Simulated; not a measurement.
# Ti3S7Cl, r2SCAN: a self-consistent calculation at fixed positions

Program: an electronic-structure code (development build), plane waves with its own PAW datasets. The system is an isolated atom, molecule or cluster in a periodic box.

## Input

Lengths are in Å, energies in eV and positions fractional. Keys for the starting density, mixing and convergence are left out.

```yaml
crystal:
  lattice:
    - [16.685813, 0.0, 0.0]
    - [0.0, 16.685813, 0.0]
    - [0.0, 0.0, 16.685813]
  atoms:
    - { symbol: Ti, position: [0.438565964, 0.393873113, 0.592231737], spin: 1 }
    - { symbol: S, position: [0.31618465, 0.393873113, 0.5] }
    - { symbol: S, position: [0.5, 0.287746226, 0.5] }
    - { symbol: S, position: [0.68381535, 0.393873113, 0.5] }
    - { symbol: Ti, position: [0.622381313, 0.5, 0.592231737], spin: 1 }
    - { symbol: Ti, position: [0.438565964, 0.606126887, 0.592231737], spin: 1 }
    - { symbol: S, position: [0.31618465, 0.606126887, 0.5] }
    - { symbol: S, position: [0.5, 0.5, 0.5] }
    - { symbol: Cl, position: [0.622703369, 0.5, 0.407768263] }
    - { symbol: S, position: [0.68381535, 0.606126887, 0.5] }
    - { symbol: S, position: [0.5, 0.712253774, 0.5] }
kpoints:
  mp_grid: { grid: [1, 1, 1], shift: [0.0, 0.0, 0.0] }
magnetization:
  spin_polarized: true
scf:
  occupations: { method: fermi_dirac }
hamiltonian:
  pseudopotentials: { kind: paw }
  xc: r2scan
basis:
  ecutwfc: 500
```

## Result

- Free energy: -14929.5653 eV per cell, -1357.2332 eV per atom (its zero depends on the PAW datasets)
- Energy extrapolated to zero smearing: -14929.4826 eV per cell
- Valence electrons: 85
- k-points at the start of the run: 1
- Spin: collinear
- Total spin moment of the cell: about -2.9 μB

Electrons near each atom are the smooth valence density's integral over a sphere (radii in Å: Ti 1.40, S 1.32, Cl 1.28). The spheres may overlap, only waves up to 11 Å⁻¹ are summed, and the values aren't ionic charges. The spin moments are the program's own, from other spheres that don't overlap.

| Atom | Electrons | Spin moment, μB |
|---|---|---|
| Ti 1 | 10.50 | 0.99 |
| S 2 | 4.93 | -0.74 |
| S 3 | 4.93 | -0.72 |
| S 4 | 4.96 | -0.81 |
| Ti 5 | 10.52 | 1.06 |
| Ti 6 | 10.50 | 0.99 |
| S 7 | 4.93 | -0.74 |
| S 8 | 5.19 | -0.18 |
| Cl 9 | 6.08 | -0.56 |
| S 10 | 4.96 | -0.81 |
| S 11 | 4.93 | -0.72 |

Long-wave Fourier components of the smooth valence density, as its integral over the cell times exp(-iG·r), in electrons:

| h k l | d, Å | Re | Im |
|---|---|---|---|
| 0 0 1 | 16.686 | -76.4 | 14.8 |
| 0 1 0 | 16.686 | -63.7 | 0.00 |
| 1 0 0 | 16.686 | -61.8 | 4.05 |
| 0 1 1 | 11.799 | 56.6 | -11.9 |
| 0 1 -1 | 11.799 | 56.6 | 11.9 |
| 1 0 1 | 11.799 | 58.0 | -16.2 |
| 1 0 -1 | 11.799 | 52.1 | 9.68 |
| 1 1 0 | 11.799 | 45.0 | -5.76 |
| 1 -1 0 | 11.799 | 45.0 | -5.76 |
| 1 1 1 | 9.634 | -41.3 | 15.1 |
| 1 1 -1 | 9.634 | -37.5 | -5.65 |
| 1 -1 1 | 9.634 | -41.3 | 15.1 |
| 1 -1 -1 | 9.634 | -37.5 | -5.65 |
| 0 0 2 | 8.343 | 54.5 | -23.9 |

This state isn't known to be the ground state.
